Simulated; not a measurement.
# Cl4PdK2, PBE: a self-consistent calculation at fixed positions

Program: an electronic-structure code (development build), plane waves with its own PAW datasets. The cell is a known structure type with other elements put in, then strained and with its atoms displaced. It was generated, and needn't be a real material.

## Input

Lengths are in Å, energies in eV and positions fractional. Keys for the starting density, mixing and convergence are left out.

```yaml
crystal:
  lattice:
    - [6.979744, -0.035742, 0.014329]
    - [-0.035742, 6.988709, 0.295452]
    - [0.008334, 0.171832, 3.989278]
  atoms:
    - { symbol: Cl, position: [0.246521, 0.236887, 0.035501] }
    - { symbol: Cl, position: [0.776963, 0.202635, 0.017792] }
    - { symbol: Cl, position: [0.779712, 0.785069, 0.03844] }
    - { symbol: Cl, position: [0.229271, 0.774717, 0.018026] }
    - { symbol: Pd, position: [0.000485, 0.029984, 0.999688] }
    - { symbol: K, position: [0.488838, 0.982625, 0.45662] }
    - { symbol: K, position: [0.004785, 0.477702, 0.495418] }
kpoints:
  mp_grid: { grid: [3, 3, 5], shift: [0.0, 0.5, 0.0] }
magnetization:
  spin_polarized: false
scf:
  occupations: { method: fermi_dirac }
  lower_state_search: "off"
hamiltonian:
  pseudopotentials: { kind: paw }
  xc: pbe
basis:
  ecutwfc: 420
```

## Result

- Free energy: -14374.7743 eV per cell, -2053.5392 eV per atom (its zero depends on the PAW datasets)
- Energy extrapolated to zero smearing: -14374.7742 eV per cell
- Valence electrons: 64
- k-points at the start of the run: 23
- Spin: not polarised

Electrons near each atom are the smooth valence density's integral over a sphere (radii in Å: Cl 1.28, Pd 1.40, K 1.40). The spheres may overlap, only waves up to 11 Å⁻¹ are summed, and the values aren't ionic charges.

| Atom | Electrons |
|---|---|
| Cl 1 | 6.31 |
| Cl 2 | 6.60 |
| Cl 3 | 6.27 |
| Cl 4 | 6.25 |
| Pd 5 | 17.83 |
| K 6 | 7.87 |
| K 7 | 7.83 |

Long-wave Fourier components of the smooth valence density, as its integral over the cell times exp(-iG·r), in electrons:

| h k l | d, Å | Re | Im |
|---|---|---|---|
| 1 0 0 | 6.979 | 19.6 | -1.01 |
| 0 1 0 | 6.969 | 20.8 | -3.19 |
| 1 -1 0 | 4.958 | 1.79 | 5.03 |
| 1 1 0 | 4.906 | 1.49 | -2.70 |
| 0 0 1 | 3.978 | 20.3 | -5.09 |
| 0 1 1 | 3.589 | 16.4 | -4.10 |
| 2 0 0 | 3.490 | 7.86 | 2.08 |
| 0 2 0 | 3.485 | 7.37 | -1.88 |
| 1 0 1 | 3.463 | 14.5 | 1.40 |
| 1 0 -1 | 3.449 | 14.6 | -0.64 |
| 0 1 -1 | 3.335 | 15.1 | -0.29 |
| 1 -1 -1 | 3.193 | 22.4 | 1.02 |
| 1 1 1 | 3.191 | 22.7 | 3.07 |
| 2 -1 0 | 3.134 | 8.60 | 3.75 |

This state isn't known to be the ground state.
